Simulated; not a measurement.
# Y2O4Cu2, PBE: a self-consistent calculation at fixed positions

Program: an electronic-structure code (development build), plane waves with its own PAW datasets. The cell is disordered. It was generated, and needn't be a real material.

## Input

Lengths are in Å, energies in eV and positions fractional. Keys for the starting density, mixing and convergence are left out.

```yaml
crystal:
  lattice:
    - [4.66322, -0.14888, 0.734231]
    - [-0.530203, 5.162468, 0.127271]
    - [0.682819, 0.419837, 5.711878]
  atoms:
    - { symbol: "Y", position: [0.685774, 0.736756, 0.098985] }
    - { symbol: "Y", position: [0.060126, 0.061451, 0.540292] }
    - { symbol: O, position: [0.060335, 0.568335, 0.462508] }
    - { symbol: O, position: [0.933971, 0.370912, 0.875717] }
    - { symbol: O, position: [0.718581, 0.184043, 0.273173] }
    - { symbol: O, position: [0.151037, 0.528789, 0.110373] }
    - { symbol: Cu, position: [0.560571, 0.578934, 0.638043] }
    - { symbol: Cu, position: [0.380802, 0.19271, 0.002189] }
kpoints:
  mp_grid: { grid: [4, 4, 3], shift: [0.5, 0.0, 0.5] }
magnetization:
  spin_polarized: false
scf:
  occupations: { method: fermi_dirac }
  lower_state_search: "off"
hamiltonian:
  pseudopotentials: { kind: paw }
  xc: pbe
basis:
  ecutwfc: 420
```

## Result

- Free energy: -23212.0546 eV per cell, -2901.5068 eV per atom (its zero depends on the PAW datasets)
- Energy extrapolated to zero smearing: -23211.9956 eV per cell
- Valence electrons: 84
- k-points at the start of the run: 24
- Spin: not polarised

Electrons near each atom are the smooth valence density's integral over a sphere (radii in Å: Y 1.40, O 0.95, Cu 1.40). The spheres may overlap, only waves up to 11 Å⁻¹ are summed, and the values aren't ionic charges.

| Atom | Electrons |
|---|---|
| Y 1 | 8.65 |
| Y 2 | 8.61 |
| O 3 | 5.37 |
| O 4 | 5.36 |
| O 5 | 5.40 |
| O 6 | 5.38 |
| Cu 7 | 18.12 |
| Cu 8 | 18.19 |

Long-wave Fourier components of the smooth valence density, as the integral over the cell of the density times exp(-iG·r), in electrons:

| h k l | d, Å | Re | Im |
|---|---|---|---|
| 0 0 1 | 5.513 | 6.85 | 3.84 |
| 0 1 0 | 5.108 | -14.2 | -8.67 |
| 1 0 0 | 4.493 | -12.0 | 0.14 |
| 1 0 1 | 4.096 | -9.41 | -14.9 |
| 0 1 1 | 4.004 | 3.70 | -24.7 |
| 1 -1 0 | 3.672 | 15.8 | -4.44 |
| 0 1 -1 | 3.534 | 9.06 | -6.19 |
| 1 -1 1 | 3.278 | -4.32 | 4.49 |
| 1 1 0 | 3.138 | -7.60 | -5.42 |
| 1 1 1 | 3.119 | -9.79 | 20.2 |
| 1 0 -1 | 3.082 | -6.96 | -1.57 |
| 1 -1 -1 | 2.874 | -6.15 | -23.1 |
| 0 0 2 | 2.756 | 17.8 | -17.7 |
| 1 0 2 | 2.717 | 2.35 | -0.87 |

This state isn't known to be the ground state.
